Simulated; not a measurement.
# I2O2Cl2, r2SCAN: a self-consistent calculation at fixed positions

Program: an electronic-structure code (development build), plane waves with its own PAW datasets. The cell is strained, with displaced atoms. It was generated, and needn't be a real material.

## Input

Lengths are in Å, energies in eV and positions fractional. Keys for the starting density, mixing and convergence are left out.

```yaml
crystal:
  lattice:
    - [4.093427, -0.009816, 0.005367]
    - [-0.008507, 3.549063, 0.004486]
    - [0.010669, 0.010288, 8.167459]
  atoms:
    - { symbol: I, position: [0.961071, 0.511274, 0.120886] }
    - { symbol: I, position: [0.492586, 0.011886, 0.880274] }
    - { symbol: O, position: [0.006492, 0.005867, 0.962271] }
    - { symbol: O, position: [0.490638, 0.464398, 0.01436] }
    - { symbol: Cl, position: [0.031354, 0.977335, 0.334131] }
    - { symbol: Cl, position: [0.488811, 0.474314, 0.66148] }
kpoints:
  mp_grid: { grid: [5, 5, 3], shift: [0.5, 0.5, 0.5] }
magnetization:
  spin_polarized: false
scf:
  occupations: { method: fermi_dirac }
  lower_state_search: "off"
hamiltonian:
  pseudopotentials: { kind: paw }
  xc: r2scan
basis:
  ecutwfc: 500
```

## Result

- Free energy: -18349.0954 eV per cell, -3058.1826 eV per atom (its zero depends on the PAW datasets)
- Energy extrapolated to zero smearing: -18349.0540 eV per cell
- Valence electrons: 60
- k-points at the start of the run: 38
- Spin: not polarised

Electrons near each atom are the smooth valence density's integral over a sphere (radii in Å: I 1.40, O 0.95, Cl 1.28). The spheres may overlap, only waves up to 11 Å⁻¹ are summed, and the values aren't ionic charges.

| Atom | Electrons |
|---|---|
| I 1 | 15.23 |
| I 2 | 15.40 |
| O 3 | 5.74 |
| O 4 | 5.82 |
| Cl 5 | 6.26 |
| Cl 6 | 6.29 |

Long-wave Fourier components of the smooth valence density, as its integral over the cell times exp(-iG·r), in electrons:

| h k l | d, Å | Re | Im |
|---|---|---|---|
| 0 0 1 | 8.167 | 27.2 | 0.63 |
| 1 0 0 | 4.093 | -0.46 | 0.65 |
| 0 0 2 | 4.084 | 6.44 | 1.18 |
| 1 0 1 | 3.663 | 1.64 | -19.6 |
| 1 0 -1 | 3.656 | -2.11 | 23.0 |
| 0 1 0 | 3.549 | 0.04 | -1.34 |
| 0 1 1 | 3.258 | 2.08 | 8.38 |
| 0 1 -1 | 3.252 | -1.89 | -10.6 |
| 1 0 2 | 2.895 | 2.49 | -10.4 |
| 1 0 -2 | 2.887 | -3.80 | 10.5 |
| 0 0 3 | 2.723 | 1.40 | 1.93 |
| 1 -1 0 | 2.688 | -3.80 | -5.82 |
| 0 1 2 | 2.682 | 0.07 | 24.8 |
| 0 1 -2 | 2.675 | -0.66 | -26.7 |

This state isn't known to be the ground state.
